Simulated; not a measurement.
# Mg2Ge2O6, a composed functional: a self-consistent calculation at fixed positions

Program: an electronic-structure code (development build), plane waves with its own PAW datasets. The cell is disordered. It was generated, and needn't be a real material.

## Input

Lengths are in Å, energies in eV and positions fractional. Keys for the starting density, mixing and convergence are left out.

```yaml
crystal:
  lattice:
    - [4.349465, -0.108547, -0.133041]
    - [-0.290228, 4.255999, -0.106443]
    - [-0.397736, -1.026015, 5.631581]
  atoms:
    - { symbol: Mg, position: [0.87768, 0.190886, 0.851797] }
    - { symbol: Mg, position: [0.254767, 0.750068, 0.954041] }
    - { symbol: Ge, position: [0.289945, 0.495585, 0.376282] }
    - { symbol: Ge, position: [0.344022, 0.064804, 0.60794] }
    - { symbol: O, position: [0.710358, 0.661826, 0.806226] }
    - { symbol: O, position: [0.460341, 0.305154, 0.048227] }
    - { symbol: O, position: [0.812192, 0.33004, 0.246886] }
    - { symbol: O, position: [0.729402, 0.914544, 0.123599] }
    - { symbol: O, position: [0.044235, 0.874968, 0.30306] }
    - { symbol: O, position: [0.727946, 0.765504, 0.520448] }
kpoints:
  mp_grid: { grid: [4, 4, 3], shift: [0.0, 0.0, 0.5] }
magnetization:
  spin_polarized: false
scf:
  occupations: { method: cold, width: 0.1308 }
  lower_state_search: "off"
hamiltonian:
  pseudopotentials: { kind: paw }
  xc: { exchange: r2scan, correlation: pbesol }
basis:
  ecutwfc: 500
```

## Result

- Free energy: -15875.2482 eV per cell, -1587.5248 eV per atom (its zero depends on the PAW datasets)
- Energy extrapolated to zero smearing: -15875.2519 eV per cell
- Valence electrons: 84
- k-points at the start of the run: 26
- Spin: not polarised

Electrons near each atom are the smooth valence density's integral over a sphere (radii in Å: Mg 1.40, Ge 1.40, O 0.95). The spheres may overlap, only waves up to 11 Å⁻¹ are summed, and the values aren't ionic charges.

| Atom | Electrons |
|---|---|
| Mg 1 | 9.25 |
| Mg 2 | 9.13 |
| Ge 3 | 13.07 |
| Ge 4 | 13.22 |
| O 5 | 5.56 |
| O 6 | 5.62 |
| O 7 | 5.51 |
| O 8 | 5.54 |
| O 9 | 5.65 |
| O 10 | 5.50 |

Long-wave Fourier components of the smooth valence density, as the integral over the cell of the density times exp(-iG·r), in electrons:

| h k l | d, Å | Re | Im |
|---|---|---|---|
| 0 0 1 | 5.587 | -0.80 | -1.71 |
| 1 0 0 | 4.305 | -4.39 | -5.59 |
| 0 1 0 | 4.156 | 3.66 | 2.11 |
| 0 1 -1 | 3.727 | -0.32 | -10.8 |
| 1 0 -1 | 3.619 | 5.71 | 12.9 |
| 1 0 1 | 3.234 | 0.65 | 6.12 |
| 1 -1 0 | 3.176 | 1.77 | 1.98 |
| 0 1 1 | 3.044 | 1.31 | 8.82 |
| 1 -1 1 | 2.853 | -2.93 | 1.85 |
| 1 1 0 | 2.833 | 4.33 | 3.89 |
| 0 0 2 | 2.793 | 2.94 | 8.05 |
| 1 1 -1 | 2.784 | -1.41 | 7.11 |
| 1 -1 -1 | 2.677 | -13.8 | 5.97 |
| 0 1 -2 | 2.581 | 5.35 | 22.4 |

This state isn't known to be the ground state.
